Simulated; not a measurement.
# S2F2Tb2, PBE: a self-consistent calculation at fixed positions

Program: an electronic-structure code (development build), plane waves with its own PAW datasets. The cell is strained, with displaced atoms. It was generated, and needn't be a real material.

## Input

Lengths are in Å, energies in eV and positions fractional. Keys for the starting density, mixing and convergence are left out.

```yaml
crystal:
  lattice:
    - [3.866556, -0.013447, -0.050934]
    - [-0.013447, 3.773204, -0.038319]
    - [-0.091416, -0.068775, 6.960994]
  atoms:
    - { symbol: S, position: [0.214023, 0.314456, 0.635714] }
    - { symbol: S, position: [0.708638, 0.80832, 0.338361] }
    - { symbol: F, position: [0.732591, 0.317511, 0.997535] }
    - { symbol: F, position: [0.276882, 0.812067, 0.975271] }
    - { symbol: Tb, position: [0.246584, 0.234404, 0.274911] }
    - { symbol: Tb, position: [0.722323, 0.769454, 0.778696] }
kpoints:
  mp_grid: { grid: [5, 5, 3], shift: [0.5, 0.5, 0.0] }
magnetization:
  spin_polarized: false
scf:
  occupations: { method: fermi_dirac }
  lower_state_search: "off"
hamiltonian:
  pseudopotentials: { kind: paw }
  xc: pbe
basis:
  ecutwfc: 420
```

## Result

- Free energy: -23308.2969 eV per cell, -3884.7162 eV per atom (its zero depends on the PAW datasets)
- Energy extrapolated to zero smearing: -23307.5121 eV per cell
- Valence electrons: 64
- k-points at the start of the run: 38
- Spin: not polarised

Electrons near each atom are the smooth valence density's integral over a sphere (radii in Å: S 1.32, F 0.96, Tb 1.40). The spheres may overlap, only waves up to 11 Å⁻¹ are summed, and the values aren't ionic charges.

| Atom | Electrons |
|---|---|
| S 1 | 5.44 |
| S 2 | 5.46 |
| F 3 | 6.70 |
| F 4 | 6.71 |
| Tb 5 | 16.92 |
| Tb 6 | 16.78 |

Long-wave Fourier components of the smooth valence density, as its integral over the cell times exp(-iG·r), in electrons:

| h k l | d, Å | Re | Im |
|---|---|---|---|
| 0 0 1 | 6.958 | 7.56 | 0.58 |
| 1 0 0 | 3.865 | -3.91 | -0.23 |
| 0 1 0 | 3.773 | 2.65 | 0.04 |
| 0 0 2 | 3.479 | -14.7 | 10.2 |
| 1 0 -1 | 3.418 | 16.9 | 6.09 |
| 0 1 -1 | 3.345 | 20.7 | 5.93 |
| 1 0 1 | 3.342 | -20.8 | 3.41 |
| 0 1 1 | 3.289 | -20.3 | 3.17 |
| 1 -1 0 | 2.710 | 14.9 | 1.15 |
| 1 1 0 | 2.690 | -16.2 | -5.53 |
| 1 0 -2 | 2.621 | 2.97 | 1.70 |
| 0 1 -2 | 2.584 | 2.45 | -3.30 |
| 1 0 2 | 2.553 | -2.20 | -1.76 |
| 1 1 -1 | 2.537 | 11.2 | -5.32 |

This state isn't known to be the ground state.
